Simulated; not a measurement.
# PbOYb3, a composed functional: a self-consistent calculation at fixed positions

Program: an electronic-structure code (development build), plane waves with its own PAW datasets. The cell is strained, with displaced atoms. It was generated, and needn't be a real material.

## Input

Lengths are in Å, energies in eV and positions fractional. Keys for the starting density, mixing and convergence are left out.

```yaml
crystal:
  lattice:
    - [4.819237, 0.075291, -0.019393]
    - [0.075291, 4.964484, 0.091682]
    - [-0.019393, 0.091682, 4.681156]
  atoms:
    - { symbol: Pb, position: [0.010662, 0.001218, 0.931777] }
    - { symbol: O, position: [0.491552, 0.53803, 0.553747] }
    - { symbol: Yb, position: [0.995409, 0.482924, 0.576102] }
    - { symbol: Yb, position: [0.511814, 0.040946, 0.485501] }
    - { symbol: Yb, position: [0.50662, 0.503143, 0.98971] }
kpoints:
  mp_grid: { grid: [2, 2, 2], shift: [0, 0, 0] }
magnetization:
  spin_polarized: false
scf:
  occupations: { method: fermi_dirac }
hamiltonian:
  pseudopotentials: { kind: paw }
  xc:
    exchange: hjs_pbesol
    correlation: pbesol
    exx: { coeff: 0.217, omega: 0.233 }
basis:
  ecutwfc: 420
```

## Result

The hybrid ran on the mesh above. Its free energy and density were then corrected to a 4×4×4 mesh, by adding the change that a PBEsol run showed between the two meshes.

- Free energy: -53464.7069 eV per cell, -10692.9414 eV per atom (its zero depends on the PAW datasets)
- Valence electrons: 92
- k-points at the start of the run: 8
- Spin: not polarised

Electrons near each atom are the smooth valence density's integral over a sphere (radii in Å: Pb 1.40, O 0.95, Yb 1.40). The spheres may overlap, only waves up to 11 Å⁻¹ are summed, and the values aren't ionic charges.

| Atom | Electrons |
|---|---|
| Pb 1 | 12.29 |
| O 2 | 5.72 |
| Yb 3 | 22.27 |
| Yb 4 | 22.17 |
| Yb 5 | 22.38 |

Long-wave Fourier components of the smooth valence density, as its integral over the cell times exp(-iG·r), in electrons:

| h k l | d, Å | Re | Im |
|---|---|---|---|
| 0 1 0 | 4.960 | -15.3 | -5.79 |
| 1 0 0 | 4.817 | -14.7 | 1.92 |
| 0 0 1 | 4.678 | -13.1 | 15.0 |
| 1 1 0 | 3.511 | -3.22 | 0.74 |
| 0 1 1 | 3.470 | -6.76 | -3.47 |
| 1 -1 0 | 3.403 | -4.23 | -1.33 |
| 1 0 -1 | 3.372 | -3.65 | -11.8 |
| 1 0 1 | 3.341 | -3.36 | 9.11 |
| 0 1 -1 | 3.340 | -7.05 | 14.1 |
| 1 1 1 | 2.836 | 49.4 | -4.49 |
| 1 -1 -1 | 2.796 | 48.8 | 0.45 |
| 1 1 -1 | 2.781 | 44.7 | -3.32 |
| 1 -1 1 | 2.711 | 45.6 | -0.74 |
| 0 2 0 | 2.480 | 51.0 | -6.61 |

This state isn't known to be the ground state.
